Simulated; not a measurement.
# Ni2As4, a composed functional: a self-consistent calculation at fixed positions

Program: an electronic-structure code (development build), plane waves with its own PAW datasets. The cell is a known structure type with other elements put in, then strained and with its atoms displaced. It was generated, and needn't be a real material.

## Input

Lengths are in Å, energies in eV and positions fractional. Keys for the starting density, mixing and convergence are left out.

```yaml
crystal:
  lattice:
    - [5.327653, -0.02463, -0.01471]
    - [-0.028132, 6.08852, -0.033117]
    - [-0.008147, -0.016059, 2.946532]
  atoms:
    - { symbol: Ni, position: [0.985427, 0.030858, 0.990021] }
    - { symbol: Ni, position: [0.514443, 0.522106, 0.467168] }
    - { symbol: As, position: [0.191602, 0.359077, 0.060723] }
    - { symbol: As, position: [0.853381, 0.648204, 0.977732] }
    - { symbol: As, position: [0.660999, 0.168595, 0.444623] }
    - { symbol: As, position: [0.344841, 0.869132, 0.504012] }
kpoints:
  mp_grid: { grid: [4, 3, 6], shift: [0.0, 0.0, 0.0] }
magnetization:
  spin_polarized: false
scf:
  occupations: { method: fermi_dirac }
  lower_state_search: "off"
hamiltonian:
  pseudopotentials: { kind: paw }
  xc: { exchange: rpbe, correlation: lda }
basis:
  ecutwfc: 420
```

## Result

- Free energy: -31345.0768 eV per cell, -5224.1795 eV per atom (its zero depends on the PAW datasets)
- Energy extrapolated to zero smearing: -31345.0174 eV per cell
- Valence electrons: 96
- k-points at the start of the run: 38
- Spin: not polarised

Electrons near each atom are the smooth valence density's integral over a sphere (radii in Å: Ni 1.38, As 1.40). The spheres may overlap, only waves up to 11 Å⁻¹ are summed, and the values aren't ionic charges.

| Atom | Electrons |
|---|---|
| Ni 1 | 17.91 |
| Ni 2 | 18.10 |
| As 3 | 14.22 |
| As 4 | 14.14 |
| As 5 | 14.25 |
| As 6 | 14.13 |

Long-wave Fourier components of the smooth valence density, as the integral over the cell of the density times exp(-iG·r), in electrons:

| h k l | d, Å | Re | Im |
|---|---|---|---|
| 0 1 0 | 6.088 | -0.95 | -2.39 |
| 1 0 0 | 5.327 | -1.66 | 1.47 |
| 1 -1 0 | 4.028 | 15.7 | 1.63 |
| 1 1 0 | 3.991 | 15.4 | -2.39 |
| 0 2 0 | 3.044 | 15.0 | -7.30 |
| 0 0 1 | 2.946 | 0.06 | -7.40 |
| 2 0 0 | 2.664 | 8.39 | 3.01 |
| 0 1 -1 | 2.663 | 9.62 | -6.11 |
| 1 -2 0 | 2.654 | -30.3 | 2.71 |
| 0 1 1 | 2.641 | -2.49 | 0.72 |
| 1 2 0 | 2.632 | 30.5 | -6.09 |
| 1 0 -1 | 2.584 | 44.1 | -4.83 |
| 1 0 1 | 2.572 | 41.6 | 4.02 |
| 2 -1 0 | 2.449 | 24.5 | 1.32 |

This state isn't known to be the ground state. Spin polarisation was switched off, and a magnetic state may lie much lower.
